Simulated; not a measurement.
# Cu3AlSe4S, a composed functional: a self-consistent calculation at fixed positions

Program: an electronic-structure code (development build), plane waves with its own PAW datasets. The cell is a crystal's, with a point defect. It was generated, and needn't be a real material.

## Input

Lengths are in Å, energies in eV and positions fractional. Keys for the starting density, mixing and convergence are left out.

```yaml
crystal:
  lattice:
    - [5.811914, -0.000424, -0.000995]
    - [-0.000424, 5.779603, -0.017087]
    - [-0.000995, -0.017087, 5.73968]
  atoms:
    - { symbol: Cu, position: [0.991858, 0.503879, 0.497919] }
    - { symbol: Cu, position: [0.496543, 0.989151, 0.490561] }
    - { symbol: Cu, position: [0.494494, 0.501356, 0.004098] }
    - { symbol: Al, position: [0.503044, 0.499991, 0.498236] }
    - { symbol: Se, position: [0.260499, 0.24818, 0.256268] }
    - { symbol: Se, position: [0.257934, 0.743233, 0.747371] }
    - { symbol: Se, position: [0.747038, 0.744795, 0.252736] }
    - { symbol: Se, position: [0.751528, 0.249994, 0.744973] }
    - { symbol: S, position: [0.171621, 0.784834, 0.149403] }
kpoints:
  mp_grid: { grid: [3, 3, 3], shift: [0.0, 0.0, 0.0] }
magnetization:
  spin_polarized: false
scf:
  occupations: { method: tetrahedron }
  lower_state_search: "off"
hamiltonian:
  pseudopotentials: { kind: paw }
  xc: { exchange: { pbe: 0.44, b88: 0.56 }, correlation: lyp }
basis:
  ecutwfc: 420
```

## Result

- Free energy: -43237.5100 eV per cell, -4804.1678 eV per atom (its zero depends on the PAW datasets)
- Valence electrons: 130
- k-points at the start of the run: 14
- Spin: not polarised

Electrons near each atom are the smooth valence density's integral over a sphere (radii in Å: Cu 1.40, Al 1.40, Se 1.40, S 1.32). The spheres may overlap, only waves up to 11 Å⁻¹ are summed, and the values aren't ionic charges.

| Atom | Electrons |
|---|---|
| Cu 1 | 18.50 |
| Cu 2 | 18.52 |
| Cu 3 | 18.55 |
| Al 4 | 2.19 |
| Se 5 | 15.06 |
| Se 6 | 15.13 |
| Se 7 | 15.09 |
| Se 8 | 15.03 |
| S 9 | 5.18 |

Long-wave Fourier components of the smooth valence density, as its integral over the cell times exp(-iG·r), in electrons:

| h k l | d, Å | Re | Im |
|---|---|---|---|
| 1 0 0 | 5.812 | -18.9 | -4.10 |
| 0 1 0 | 5.779 | -19.2 | 6.22 |
| 0 0 1 | 5.740 | -18.0 | -5.51 |
| 1 -1 0 | 4.098 | -17.9 | -2.09 |
| 1 1 0 | 4.098 | -11.4 | -0.66 |
| 0 1 -1 | 4.085 | -17.7 | 2.48 |
| 1 0 -1 | 4.085 | -11.2 | -3.26 |
| 1 0 1 | 4.083 | -16.8 | -2.57 |
| 0 1 1 | 4.061 | -11.4 | 0.04 |
| 1 1 -1 | 3.342 | 45.8 | -42.1 |
| 1 -1 1 | 3.342 | 39.7 | -43.8 |
| 1 -1 -1 | 3.329 | 47.1 | 43.7 |
| 1 1 1 | 3.328 | 47.4 | 47.3 |
| 2 0 0 | 2.906 | -0.48 | 3.32 |

This state isn't known to be the ground state.
